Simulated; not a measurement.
# K2Ag4P2S8, a composed functional: a self-consistent calculation at fixed positions

Program: an electronic-structure code (development build), plane waves with its own PAW datasets. The cell is a slab in vacuum. It was generated, and needn't be a real material.

## Input

Lengths are in Å, energies in eV and positions fractional. Keys for the starting density, mixing and convergence are left out.

```yaml
crystal:
  lattice:
    - [6.269238, 0.0, 0.0]
    - [-0.88656, 6.183046, 0.0]
    - [0.0, 0.0, 17.225561]
  atoms:
    - { symbol: K, position: [0.904249, 0.089477, 0.225223] }
    - { symbol: K, position: [0.403409, 0.588597, 0.49809] }
    - { symbol: Ag, position: [0.412202, 0.094362, 0.087212] }
    - { symbol: Ag, position: [0.906763, 0.589136, 0.363114] }
    - { symbol: Ag, position: [0.90302, 0.591645, 0.089183] }
    - { symbol: Ag, position: [0.413925, 0.088482, 0.362267] }
    - { symbol: P, position: [0.405111, 0.592199, 0.223721] }
    - { symbol: P, position: [0.917433, 0.088278, 0.499483] }
    - { symbol: S, position: [0.049545, 0.236176, 0.049237] }
    - { symbol: S, position: [0.545326, 0.734023, 0.326248] }
    - { symbol: S, position: [0.092762, 0.631775, 0.224006] }
    - { symbol: S, position: [0.58025, 0.124605, 0.499252] }
    - { symbol: S, position: [0.554363, 0.729594, 0.125566] }
    - { symbol: S, position: [0.054133, 0.238714, 0.399252] }
    - { symbol: S, position: [0.457539, 0.274147, 0.227184] }
    - { symbol: S, position: [0.958177, 0.775848, 0.49823] }
kpoints:
  mp_grid: { grid: [3, 3, 1], shift: [0.5, 0.0, 0.0] }
magnetization:
  spin_polarized: false
scf:
  occupations: { method: cold, width: 0.0849 }
  lower_state_search: "off"
hamiltonian:
  pseudopotentials: { kind: paw }
  xc: { exchange: pbe, correlation: pbe }
basis:
  ecutwfc: 420
```

## Result

- Free energy: -42169.8245 eV per cell, -2635.6140 eV per atom (its zero depends on the PAW datasets)
- Energy extrapolated to zero smearing: -42169.8296 eV per cell
- Valence electrons: 152
- k-points at the start of the run: 5
- Spin: not polarised

Electrons near each atom are the smooth valence density's integral over a sphere (radii in Å: K 1.40, Ag 1.40, P 1.39, S 1.32). The spheres may overlap, only waves up to 11 Å⁻¹ are summed, and the values aren't ionic charges.

| Atom | Electrons |
|---|---|
| K 1 | 7.84 |
| K 2 | 7.82 |
| Ag 3 | 17.85 |
| Ag 4 | 17.96 |
| Ag 5 | 17.90 |
| Ag 6 | 17.99 |
| P 7 | 5.51 |
| P 8 | 5.02 |
| S 9 | 5.05 |
| S 10 | 5.41 |
| S 11 | 5.48 |
| S 12 | 5.31 |
| S 13 | 5.43 |
| S 14 | 5.41 |
| S 15 | 5.44 |
| S 16 | 5.45 |

Long-wave Fourier components of the smooth valence density, as its integral over the cell times exp(-iG·r), in electrons:

| h k l | d, Å | Re | Im |
|---|---|---|---|
| 0 0 1 | 17.226 | -11.5 | -87.9 |
| 0 0 2 | 8.613 | 14.6 | -2.34 |
| 1 0 0 | 6.206 | -0.81 | 0.73 |
| 0 1 0 | 6.183 | -0.09 | -0.28 |
| 1 0 1 | 5.838 | 2.34 | 0.28 |
| 1 0 -1 | 5.838 | 2.21 | -2.53 |
| 0 1 1 | 5.819 | -1.24 | -2.16 |
| 0 1 -1 | 5.819 | -1.74 | -5.30 |
| 0 0 3 | 5.742 | 1.23 | -44.3 |
| 1 0 2 | 5.035 | 3.15 | 1.46 |
| 1 0 -2 | 5.035 | 1.44 | -0.91 |
| 0 1 2 | 5.023 | 3.40 | -1.11 |
| 0 1 -2 | 5.023 | 0.80 | -2.38 |
| 1 -1 0 | 4.729 | -16.0 | -33.8 |

This state isn't known to be the ground state.
